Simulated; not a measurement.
# AlRu, a composed functional: a self-consistent calculation at fixed positions

Program: an electronic-structure code (development build), plane waves with its own PAW datasets. The cell is a known structure type with other elements put in, at an estimated volume. It was generated, and needn't be a real material.

## Input

Lengths are in Å, energies in eV and positions fractional. Keys for the starting density, mixing and convergence are left out.

```yaml
crystal:
  lattice:
    - [2.955757, 0.0, 0.0]
    - [0.0, 2.955757, 0.0]
    - [0.0, 0.0, 2.955757]
  atoms:
    - { symbol: Al, position: [0.0, 0.0, 0.0] }
    - { symbol: Ru, position: [0.5, 0.5, 0.5] }
kpoints:
  mp_grid: { grid: [4, 4, 4], shift: [0, 0, 0] }
magnetization:
  spin_polarized: false
scf:
  occupations: { method: fermi_dirac, width: 0.0504 }
hamiltonian:
  pseudopotentials: { kind: paw }
  xc:
    exchange: pbe
    correlation: pbe
    exx: { coeff: 0.22, omega: 0.112 }
basis:
  ecutwfc: 420
```

## Result

The hybrid ran on the mesh above. Its free energy and density were then corrected to a 6×6×6 mesh, by adding the change that a PBE run showed between the two meshes.

- Free energy: -6419.5789 eV per cell, -3209.7895 eV per atom (its zero depends on the PAW datasets)
- Valence electrons: 19
- k-points at the start of the run: 10
- Spin: not polarised

Electrons near each atom are the smooth valence density's integral over a sphere (radii in Å: Al 1.40, Ru 1.40). The spheres may overlap, only waves up to 11 Å⁻¹ are summed, and the values aren't ionic charges.

| Atom | Electrons |
|---|---|
| Al 1 | 2.76 |
| Ru 2 | 15.51 |

Long-wave Fourier components of the smooth valence density, as its integral over the cell times exp(-iG·r), in electrons:

| h k l | d, Å | Re | Im |
|---|---|---|---|
| 0 0 1 | 2.956 | -9.07 | 0.00 |
| 0 1 0 | 2.956 | -9.07 | 0.00 |
| 1 0 0 | 2.956 | -9.07 | 0.00 |
| 0 1 1 | 2.090 | 6.06 | 0.00 |
| 0 1 -1 | 2.090 | 6.06 | 0.00 |
| 1 0 1 | 2.090 | 6.06 | 0.00 |
| 1 0 -1 | 2.090 | 6.06 | 0.00 |
| 1 1 0 | 2.090 | 6.06 | 0.00 |
| 1 -1 0 | 2.090 | 6.06 | 0.00 |
| 1 1 1 | 1.706 | -4.41 | 0.00 |
| 1 1 -1 | 1.706 | -4.41 | 0.00 |
| 1 -1 1 | 1.706 | -4.41 | 0.00 |
| 1 -1 -1 | 1.706 | -4.41 | 0.00 |
| 0 0 2 | 1.478 | 2.81 | 0.00 |

This state isn't known to be the ground state.
